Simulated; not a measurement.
# Li2CoSiSe4, PBEsol with spin-orbit coupling: a self-consistent calculation at fixed positions

Program: an electronic-structure code (development build), plane waves with its own PAW datasets. The cell is a known structure type with other elements put in, at an estimated volume. It was generated, and needn't be a real material.

## Input

Lengths are in Å, energies in eV and positions fractional. Keys for the starting density, mixing and convergence are left out.

```yaml
crystal:
  lattice:
    - [-3.256504, 3.256504, 3.897292]
    - [3.256504, -3.256504, 3.897292]
    - [3.256504, 3.256504, -3.897292]
  atoms:
    - { symbol: Li, position: [0.75, 0.25, 0.5] }
    - { symbol: Li, position: [0.25, 0.75, 0.5] }
    - { symbol: Co, position: [0.5, 0.5, 0.0] }
    - { symbol: Si, position: [0.0, 0.0, 0.0] }
    - { symbol: Se, position: [0.34781, 0.34781, 0.38182] }
    - { symbol: Se, position: [0.65219, 0.03401, 0.0] }
    - { symbol: Se, position: [0.96599, 0.96599, 0.61818] }
    - { symbol: Se, position: [0.03401, 0.65219, 0.0] }
kpoints:
  mp_grid: { grid: [4, 4, 4], shift: [0.0, 0.0, 0.0] }
magnetization:
  noncollinear: true
  spin_orbit: true
scf:
  occupations: { method: fermi_dirac }
hamiltonian:
  pseudopotentials: { kind: paw_fr }
  xc: pbesol
basis:
  ecutwfc: 420
```

## Result

- Free energy: -27819.2922 eV per cell, -3477.4115 eV per atom (its zero depends on the PAW datasets)
- Energy extrapolated to zero smearing: -27819.1474 eV per cell
- Valence electrons: 91
- k-points at the start of the run: 64 (the crystal's symmetry wasn't imposed)
- Spin: spinor wavefunctions, with every site's spin moment under 0.01 μB

Electrons near each atom are the smooth valence density's integral over a sphere (radii in Å: Li 1.40, Co 1.39, Si 1.40, Se 1.40). The spheres may overlap, only waves up to 11 Å⁻¹ are summed, and the values aren't ionic charges.

| Atom | Electrons |
|---|---|
| Li 1 | 2.92 |
| Li 2 | 2.92 |
| Co 3 | 15.77 |
| Si 4 | 4.39 |
| Se 5 | 15.18 |
| Se 6 | 15.18 |
| Se 7 | 15.18 |
| Se 8 | 15.18 |

Long-wave Fourier components of the smooth valence density, as its integral over the cell times exp(-iG·r), in electrons:

| h k l | d, Å | Re | Im |
|---|---|---|---|
| 0 1 0 | 4.998 | -1.51 | 0.00 |
| 0 1 -1 | 4.998 | -1.51 | 0.00 |
| 1 0 0 | 4.998 | -1.51 | 0.00 |
| 1 0 -1 | 4.998 | -1.51 | 0.00 |
| 0 0 1 | 4.605 | 19.3 | 0.00 |
| 1 -1 0 | 4.605 | 19.3 | 0.00 |
| 1 1 -1 | 3.897 | -8.15 | 0.00 |
| 1 -1 -1 | 3.256 | -15.6 | 0.00 |
| 1 -1 1 | 3.256 | -15.6 | 0.00 |
| 0 2 -1 | 2.975 | 15.0 | -34.7 |
| 1 1 0 | 2.975 | 15.0 | 34.7 |
| 2 0 -1 | 2.975 | 15.0 | -34.7 |
| 1 1 -2 | 2.975 | 15.0 | 34.7 |
| 0 1 1 | 2.728 | -17.2 | 21.5 |

A later search on this cell and these settings reached a state 93 meV per atom lower, so the state above isn't the ground state.
